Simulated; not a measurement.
# S7KP2InSi, PBE: a self-consistent calculation at fixed positions

Program: an electronic-structure code (development build), plane waves with its own PAW datasets. The cell is a crystal's, with a point defect. It was generated, and needn't be a real material.

## Input

Lengths are in Å, energies in eV and positions fractional. Keys for the starting density, mixing and convergence are left out.

```yaml
crystal:
  lattice:
    - [4.492931, 5.0934, 0.04032]
    - [4.579445, -5.169344, -0.037627]
    - [1.011691, -0.057269, -6.412249]
  atoms:
    - { symbol: S, position: [0.706469, 0.583197, 0.272234] }
    - { symbol: S, position: [0.354589, 0.276476, 0.667318] }
    - { symbol: S, position: [0.888385, 0.51417, 0.858014] }
    - { symbol: S, position: [0.469554, 0.101665, 0.173343] }
    - { symbol: K, position: [0.907635, 0.095952, 0.543933] }
    - { symbol: P, position: [0.94778, 0.633788, 0.073764] }
    - { symbol: P, position: [0.371054, 0.020899, 0.909758] }
    - { symbol: In, position: [0.477673, 0.484475, 0.053208] }
    - { symbol: S, position: [0.029917, 0.944273, 0.016255] }
    - { symbol: S, position: [0.203001, 0.536546, 0.292834] }
    - { symbol: S, position: [0.504617, 0.815236, 0.731245] }
    - { symbol: Si, position: [0.388096, 0.802089, 0.347557] }
kpoints:
  mp_grid: { grid: [3, 3, 3], shift: [0.0, 0.5, 0.0] }
magnetization:
  spin_polarized: false
scf:
  occupations: { method: fermi_dirac }
  lower_state_search: "off"
hamiltonian:
  pseudopotentials: { kind: paw }
  xc: pbe
basis:
  ecutwfc: 420
```

## Result

- Free energy: -15596.8283 eV per cell, -1299.7357 eV per atom (its zero depends on the PAW datasets)
- Energy extrapolated to zero smearing: -15596.7475 eV per cell
- Valence electrons: 78
- k-points at the start of the run: 14
- Spin: not polarised

Electrons near each atom are the smooth valence density's integral over a sphere (radii in Å: S 1.32, K 1.40, P 1.39, In 1.40, Si 1.40). The spheres may overlap, only waves up to 11 Å⁻¹ are summed, and the values aren't ionic charges.

| Atom | Electrons |
|---|---|
| S 1 | 5.67 |
| S 2 | 5.18 |
| S 3 | 5.77 |
| S 4 | 5.60 |
| K 5 | 7.79 |
| P 6 | 5.92 |
| P 7 | 5.01 |
| In 8 | 11.61 |
| S 9 | 5.38 |
| S 10 | 5.44 |
| S 11 | 5.27 |
| Si 12 | 3.33 |

Long-wave Fourier components of the smooth valence density, as its integral over the cell times exp(-iG·r), in electrons:

| h k l | d, Å | Re | Im |
|---|---|---|---|
| 0 1 0 | 6.798 | -7.22 | 2.35 |
| 1 0 0 | 6.702 | -10.3 | -3.44 |
| 0 0 1 | 6.412 | 13.7 | -4.97 |
| 1 -1 0 | 5.130 | 8.59 | -3.79 |
| 0 1 1 | 4.994 | -5.54 | 14.1 |
| 1 0 1 | 4.901 | -7.88 | 0.83 |
| 1 1 0 | 4.481 | 2.86 | -0.75 |
| 1 0 -1 | 4.405 | -5.98 | -5.03 |
| 0 1 -1 | 4.392 | -13.6 | -3.69 |
| 1 -1 -1 | 4.036 | 6.73 | -13.8 |
| 1 -1 1 | 3.977 | 1.52 | -15.4 |
| 1 1 1 | 3.974 | 5.01 | -2.88 |
| 1 1 -1 | 3.431 | -3.67 | 5.07 |
| 0 2 0 | 3.399 | 16.5 | -7.79 |

This state isn't known to be the ground state.
